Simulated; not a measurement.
# PbTiO3, r2SCAN with spin-orbit coupling: a self-consistent calculation at fixed positions

Program: an electronic-structure code (development build), plane waves with its own PAW datasets. The cell matches entry 9011190 of the Crystallography Open Database, at 0.981 times its volume per atom.

## Input

Lengths are in Å, energies in eV and positions fractional. Keys for the starting density, mixing and convergence are left out.

```yaml
crystal:
  lattice:
    - [3.869606, 0.0, 0.0]
    - [0.0, 3.869606, 0.0]
    - [0.0, 0.0, 4.143807]
  atoms:
    - { symbol: Pb, position: [0.0, 0.0, 0.0] }
    - { symbol: Ti, position: [0.5, 0.5, 0.54], spin: 1, spin_axis: [0.0, 0.0, 1.0] }
    - { symbol: O, position: [0.5, 0.5, 0.118] }
    - { symbol: O, position: [0.5, 0.0, 0.621] }
    - { symbol: O, position: [0.0, 0.5, 0.621] }
kpoints:
  mp_grid: { grid: [5, 5, 4], shift: [0.0, 0.0, 0.0] }
magnetization:
  noncollinear: true
  spin_orbit: true
scf:
  occupations: { method: fermi_dirac }
hamiltonian:
  pseudopotentials: { kind: paw_fr }
  xc: r2scan
basis:
  ecutwfc: 500
```

## Result

- Free energy: -16101.3132 eV per cell, -3220.2626 eV per atom (its zero depends on the PAW datasets)
- Energy extrapolated to zero smearing: -16101.3132 eV per cell
- Valence electrons: 44
- k-points at the start of the run: 19
- Spin: spinor wavefunctions, with every site's spin moment under 0.01 μB

Electrons near each atom are the smooth valence density's integral over a sphere (radii in Å: Pb 1.40, Ti 1.40, O 0.95). The spheres may overlap, only waves up to 11 Å⁻¹ are summed, and the values aren't ionic charges.

| Atom | Electrons |
|---|---|
| Pb 1 | 11.86 |
| Ti 2 | 12.13 |
| O 3 | 5.75 |
| O 4 | 5.76 |
| O 5 | 5.76 |

Long-wave Fourier components of the smooth valence density, as its integral over the cell times exp(-iG·r), in electrons:

| h k l | d, Å | Re | Im |
|---|---|---|---|
| 0 0 1 | 4.144 | -2.58 | 5.77 |
| 0 1 0 | 3.870 | -4.32 | 0.00 |
| 1 0 0 | 3.870 | -4.32 | 0.00 |
| 0 1 1 | 2.828 | 10.4 | 1.22 |
| 0 1 -1 | 2.828 | 10.4 | -1.22 |
| 1 0 1 | 2.828 | 10.4 | 1.22 |
| 1 0 -1 | 2.828 | 10.4 | -1.22 |
| 1 1 0 | 2.736 | 9.12 | 0.00 |
| 1 -1 0 | 2.736 | 9.12 | 0.00 |
| 1 1 1 | 2.283 | 7.79 | -6.07 |
| 1 1 -1 | 2.283 | 7.79 | 6.07 |
| 1 -1 1 | 2.283 | 7.79 | -6.07 |
| 1 -1 -1 | 2.283 | 7.79 | 6.07 |
| 0 0 2 | 2.072 | 9.48 | -12.1 |

This state isn't known to be the ground state.
